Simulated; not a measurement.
# Ho4, PBE: a self-consistent calculation at fixed positions

Program: an electronic-structure code (development build), plane waves with its own PAW datasets. The cell is strained, with displaced atoms. It was generated, and needn't be a real material.

## Input

Lengths are in Å, energies in eV and positions fractional. Keys for the starting density, mixing and convergence are left out.

```yaml
crystal:
  lattice:
    - [5.381799, 3.075189, 0.060939]
    - [-1.774406, 3.041368, -0.023729]
    - [1.870154, 3.053635, 5.713825]
  atoms:
    - { symbol: Ho, position: [0.053093, 0.414901, 0.228211] }
    - { symbol: Ho, position: [0.555042, 0.867141, 0.252475] }
    - { symbol: Ho, position: [0.436646, 0.143199, 0.76553] }
    - { symbol: Ho, position: [0.984306, 0.597999, 0.738519] }
kpoints:
  mp_grid: { grid: [4, 5, 3], shift: [0.5, 0.5, 0.5] }
magnetization:
  spin_polarized: false
scf:
  occupations: { method: fermi_dirac }
  lower_state_search: "off"
hamiltonian:
  pseudopotentials: { kind: paw }
  xc: pbe
basis:
  ecutwfc: 420
```

## Result

- Free energy: -45268.0325 eV per cell, -11317.0081 eV per atom (its zero depends on the PAW datasets)
- Energy extrapolated to zero smearing: -45266.7198 eV per cell
- Valence electrons: 84
- k-points at the start of the run: 30
- Spin: not polarised

Electrons near each atom are the smooth valence density's integral over a sphere (radii in Å: Ho 1.40). The spheres may overlap, only waves up to 11 Å⁻¹ are summed, and the values aren't ionic charges.

| Atom | Electrons |
|---|---|
| Ho 1 | 19.00 |
| Ho 2 | 18.97 |
| Ho 3 | 19.00 |
| Ho 4 | 18.98 |

Long-wave Fourier components of the smooth valence density, as its integral over the cell times exp(-iG·r), in electrons:

| h k l | d, Å | Re | Im |
|---|---|---|---|
| 0 0 1 | 5.694 | 2.68 | 0.04 |
| 1 0 1 | 5.488 | 5.15 | -0.28 |
| 1 0 0 | 5.400 | 1.39 | -5.01 |
| 0 1 0 | 3.376 | -5.59 | 0.40 |
| 0 1 1 | 3.351 | 6.24 | -3.11 |
| 1 0 2 | 3.265 | -0.83 | -4.96 |
| 1 0 -1 | 3.209 | -4.52 | -2.48 |
| 2 0 1 | 3.099 | -28.5 | 1.46 |
| 1 -1 0 | 3.073 | -28.2 | 0.97 |
| 1 1 1 | 3.050 | -24.4 | 1.43 |
| 0 0 2 | 2.847 | -51.4 | -2.47 |
| 2 0 2 | 2.744 | -43.8 | 1.85 |
| 1 -1 1 | 2.728 | 41.1 | 0.53 |
| 2 0 0 | 2.700 | 40.7 | -4.35 |

This state isn't known to be the ground state.
